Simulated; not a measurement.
# H2O2CoC2, r2SCAN +U: a self-consistent calculation at fixed positions

Program: an electronic-structure code (development build), plane waves with its own PAW datasets. The cell is a known structure type with other elements put in, at an estimated volume. It was generated, and needn't be a real material.

## Input

Lengths are in Å, energies in eV and positions fractional. Keys for the starting density, mixing and convergence are left out.

```yaml
crystal:
  lattice:
    - [2.64440163, 0.0, 0.0]
    - [-1.32219579, 2.29011816, 0.0]
    - [0.0, 0.0, 27.80741261]
  atoms:
    - { symbol: H, position: [0.66667, 0.33333, 0.38552] }
    - { symbol: O, position: [0.66667, 0.33333, 0.41882] }
    - { symbol: Co, position: [0.0, 0.0, 0.45953] }
    - { symbol: O, position: [0.33333, 0.66667, 0.49966] }
    - { symbol: H, position: [0.33333, 0.66667, 0.53303] }
    - { symbol: C, position: [0.0, 0.0, 0.61502] }
    - { symbol: C, position: [0.66667, 0.33333, 0.61502] }
kpoints:
  mp_grid: { grid: [8, 8, 1], shift: [0.0, 0.0, 0.5] }
magnetization:
  spin_polarized: true
scf:
  occupations: { method: cold, width: 0.0114 }
hamiltonian:
  pseudopotentials: { kind: paw }
  xc: r2scan
  hubbard:
    projectors: all-electron-ortho-atomic
    sites: [{ species: Co, l: d, u_eff: 3.74 }]
basis:
  ecutwfc: 500
```

## Result

- Free energy: -6800.3346 eV per cell, -971.4764 eV per atom (its zero depends on the PAW datasets)
- Energy extrapolated to zero smearing: -6800.3346 eV per cell
- Valence electrons: 39
- k-points at the start of the run: 34 (the crystal's symmetry wasn't imposed)
- Spin: collinear
- Total spin moment of the cell: about 2.9 μB

Electrons near each atom are the smooth valence density's integral over a sphere (radii in Å: H 0.66, O 0.95, Co 1.39, C 1.06). The spheres may overlap, only waves up to 11 Å⁻¹ are summed, and the values aren't ionic charges. The spin moments are the program's own, from other spheres that don't overlap.

| Atom | Electrons | Spin moment, μB |
|---|---|---|
| H 1 | 1.17 | 0.00 |
| O 2 | 6.10 | 0.05 |
| Co 3 | 18.17 | 2.47 |
| O 4 | 6.10 | 0.05 |
| H 5 | 1.16 | 0.00 |
| C 6 | 4.29 | -0.01 |
| C 7 | 4.29 | -0.02 |

Eigenvalues of the Hubbard occupation matrices (spin up; spin down):

- Co 3 3d: 0.97 0.98 0.99 1.00 1.00; 0.07 0.16 0.16 0.97 0.98

Long-wave Fourier components of the smooth valence density, as its integral over the cell times exp(-iG·r), in electrons:

| h k l | d, Å | Re | Im |
|---|---|---|---|
| 0 0 1 | 27.807 | -35.3 | -2.37 |
| 0 0 2 | 13.904 | 25.6 | 6.07 |
| 0 0 3 | 9.269 | -14.0 | -11.2 |
| 0 0 4 | 6.952 | 4.32 | 16.5 |
| 0 0 5 | 5.561 | 0.85 | -19.8 |
| 0 0 6 | 4.635 | -1.69 | 19.5 |
| 0 0 7 | 3.973 | 0.22 | -15.6 |
| 0 0 8 | 3.476 | 1.12 | 9.48 |
| 0 0 9 | 3.090 | -0.79 | -3.48 |
| 0 0 10 | 2.781 | -1.28 | -0.58 |
| 0 0 11 | 2.528 | 4.03 | 2.08 |
| 0 0 12 | 2.317 | -6.16 | -1.64 |
| 1 0 0 | 2.290 | 7.48 | 1.39 |
| 0 1 0 | 2.290 | 7.51 | -1.38 |

This state isn't known to be the ground state.
